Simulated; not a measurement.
# Co2Te2S2, r2SCAN: a self-consistent calculation at fixed positions

Program: an electronic-structure code (development build), plane waves with its own PAW datasets. The cell is a known structure type with other elements put in, then strained and with its atoms displaced. It was generated, and needn't be a real material.

## Input

Lengths are in Å, energies in eV and positions fractional. Keys for the starting density, mixing and convergence are left out.

```yaml
crystal:
  lattice:
    - [4.888928, 0.05924, -0.160262]
    - [0.071142, 6.043463, 0.03259]
    - [-0.118659, 0.020093, 3.758738]
  atoms:
    - { symbol: Co, position: [0.282822, 0.000927, 0.981541] }
    - { symbol: Co, position: [0.722677, 0.502885, 0.49688] }
    - { symbol: Te, position: [0.041245, 0.366725, 0.998934] }
    - { symbol: Te, position: [0.955814, 0.866281, 0.484734] }
    - { symbol: S, position: [0.458591, 0.632492, 0.012289] }
    - { symbol: S, position: [0.545428, 0.134005, 0.519455] }
kpoints:
  mp_grid: { grid: [4, 3, 5], shift: [0.0, 0.0, 0.5] }
magnetization:
  spin_polarized: false
scf:
  occupations: { method: fermi_dirac }
  lower_state_search: "off"
hamiltonian:
  pseudopotentials: { kind: paw }
  xc: r2scan
basis:
  ecutwfc: 500
```

## Result

- Free energy: -26065.2392 eV per cell, -4344.2065 eV per atom (its zero depends on the PAW datasets)
- Energy extrapolated to zero smearing: -26065.1531 eV per cell
- Valence electrons: 78
- k-points at the start of the run: 31
- Spin: not polarised

Electrons near each atom are the smooth valence density's integral over a sphere (radii in Å: Co 1.39, Te 1.40, S 1.32). The spheres may overlap, only waves up to 11 Å⁻¹ are summed, and the values aren't ionic charges.

| Atom | Electrons |
|---|---|
| Co 1 | 16.84 |
| Co 2 | 16.90 |
| Te 3 | 14.16 |
| Te 4 | 14.15 |
| S 5 | 5.35 |
| S 6 | 5.33 |

Long-wave Fourier components of the smooth valence density, as its integral over the cell times exp(-iG·r), in electrons:

| h k l | d, Å | Re | Im |
|---|---|---|---|
| 0 1 0 | 6.042 | -0.07 | 0.18 |
| 1 0 0 | 4.880 | 10.4 | 0.43 |
| 1 1 0 | 3.843 | -3.82 | -22.4 |
| 0 0 1 | 3.753 | -0.02 | 0.53 |
| 1 -1 0 | 3.752 | 2.80 | -22.2 |
| 0 1 1 | 3.205 | 10.2 | -9.25 |
| 0 1 -1 | 3.171 | 7.93 | -12.1 |
| 1 0 -1 | 3.072 | -2.19 | -30.3 |
| 0 2 0 | 3.021 | 22.8 | 12.9 |
| 1 0 1 | 2.886 | 1.43 | -31.4 |
| 1 1 -1 | 2.745 | -14.1 | -14.3 |
| 1 -1 -1 | 2.732 | -13.8 | 16.6 |
| 1 1 1 | 2.629 | -10.6 | -15.4 |
| 1 2 0 | 2.597 | -5.39 | 19.5 |

This state isn't known to be the ground state.
